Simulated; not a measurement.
# F12Tl2Pd2, a composed functional +U: a self-consistent calculation at fixed positions

Program: an electronic-structure code (development build), plane waves with its own PAW datasets. The cell is a known structure type with other elements put in, at an estimated volume. It was generated, and needn't be a real material.

## Input

Lengths are in Å, energies in eV and positions fractional. Keys for the starting density, mixing and convergence are left out.

```yaml
crystal:
  lattice:
    - [2.491358, 4.50749, 0.0]
    - [-5.189038, 0.0, 0.0]
    - [-2.341069, -1.319346, 9.949245]
  atoms:
    - { symbol: F, position: [0.3599, 0.9432, 0.1337] }
    - { symbol: F, position: [0.6401, 0.0568, 0.8663] }
    - { symbol: F, position: [0.0299, 0.4812, 0.364] }
    - { symbol: F, position: [0.9701, 0.5188, 0.636] }
    - { symbol: Tl, position: [0.5, 0.5, 0.5] }
    - { symbol: F, position: [0.7533, 0.8751, 0.3644] }
    - { symbol: F, position: [0.2467, 0.1249, 0.6356] }
    - { symbol: Tl, position: [0.0, 0.0, 0.0] }
    - { symbol: F, position: [0.427, 0.178, 0.3679] }
    - { symbol: F, position: [0.573, 0.822, 0.6321] }
    - { symbol: F, position: [0.9785, 0.2632, 0.1323] }
    - { symbol: F, position: [0.0215, 0.7368, 0.8677] }
    - { symbol: F, position: [0.6546, 0.5465, 0.1375] }
    - { symbol: F, position: [0.3454, 0.4535, 0.8625] }
    - { symbol: Pd, position: [0.70029, 0.21634, 0.25005] }
    - { symbol: Pd, position: [0.29971, 0.78366, 0.74995] }
kpoints:
  mp_grid: { grid: [4, 4, 2], shift: [0.5, 0.0, 0.0] }
magnetization:
  spin_polarized: false
scf:
  occupations: { method: fermi_dirac, width: 0.0744 }
  lower_state_search: "off"
hamiltonian:
  pseudopotentials: { kind: paw }
  xc:
    exchange: { pbe: { weight: 1.0, kappa: 0.988, mu: 0.2159 } }
    correlation: pbesol
  hubbard: { projectors: atomic, sites: [{ species: Pd, l: d, u_eff: 1.92 }] }
basis:
  ecutwfc: 420
```

## Result

- Free energy: -46594.1031 eV per cell, -2912.1314 eV per atom (its zero depends on the PAW datasets)
- Energy extrapolated to zero smearing: -46594.0509 eV per cell
- Valence electrons: 146
- k-points at the start of the run: 16
- Spin: not polarised

Electrons near each atom are the smooth valence density's integral over a sphere (radii in Å: F 0.96, Tl 1.40, Pd 1.40). The spheres may overlap, only waves up to 11 Å⁻¹ are summed, and the values aren't ionic charges.

| Atom | Electrons |
|---|---|
| F 1 | 6.68 |
| F 2 | 6.68 |
| F 3 | 6.66 |
| F 4 | 6.66 |
| Tl 5 | 11.13 |
| F 6 | 6.68 |
| F 7 | 6.68 |
| Tl 8 | 11.14 |
| F 9 | 6.67 |
| F 10 | 6.67 |
| F 11 | 6.68 |
| F 12 | 6.68 |
| F 13 | 6.66 |
| F 14 | 6.66 |
| Pd 15 | 17.79 |
| Pd 16 | 17.79 |

Eigenvalues of the Hubbard occupation matrices (for one spin):

- Pd 15 4d: 0.66 0.68 0.98 0.99 0.99
- Pd 16 4d: 0.66 0.68 0.98 0.99 0.99

Long-wave Fourier components of the smooth valence density, as its integral over the cell times exp(-iG·r), in electrons:

| h k l | d, Å | Re | Im |
|---|---|---|---|
| 0 0 2 | 4.975 | -19.3 | 0.00 |
| 0 1 0 | 4.497 | 6.50 | 0.00 |
| 1 0 0 | 4.468 | -9.98 | 0.00 |
| 1 -1 -1 | 4.384 | 3.46 | 0.00 |
| 0 1 1 | 4.332 | -17.3 | 0.00 |
| 1 -1 0 | 4.299 | -16.3 | 0.00 |
| 1 0 -1 | 4.293 | -16.2 | 0.00 |
| 0 1 -1 | 3.897 | 46.8 | 0.00 |
| 1 0 1 | 3.889 | 45.4 | 0.00 |
| 1 -1 -2 | 3.776 | 44.6 | 0.00 |
| 1 -1 1 | 3.618 | -4.82 | 0.00 |
| 0 1 2 | 3.596 | -5.18 | 0.00 |
| 1 0 -2 | 3.565 | 10.1 | 0.00 |
| 0 0 3 | 3.316 | 0.06 | 0.00 |

This state isn't known to be the ground state.
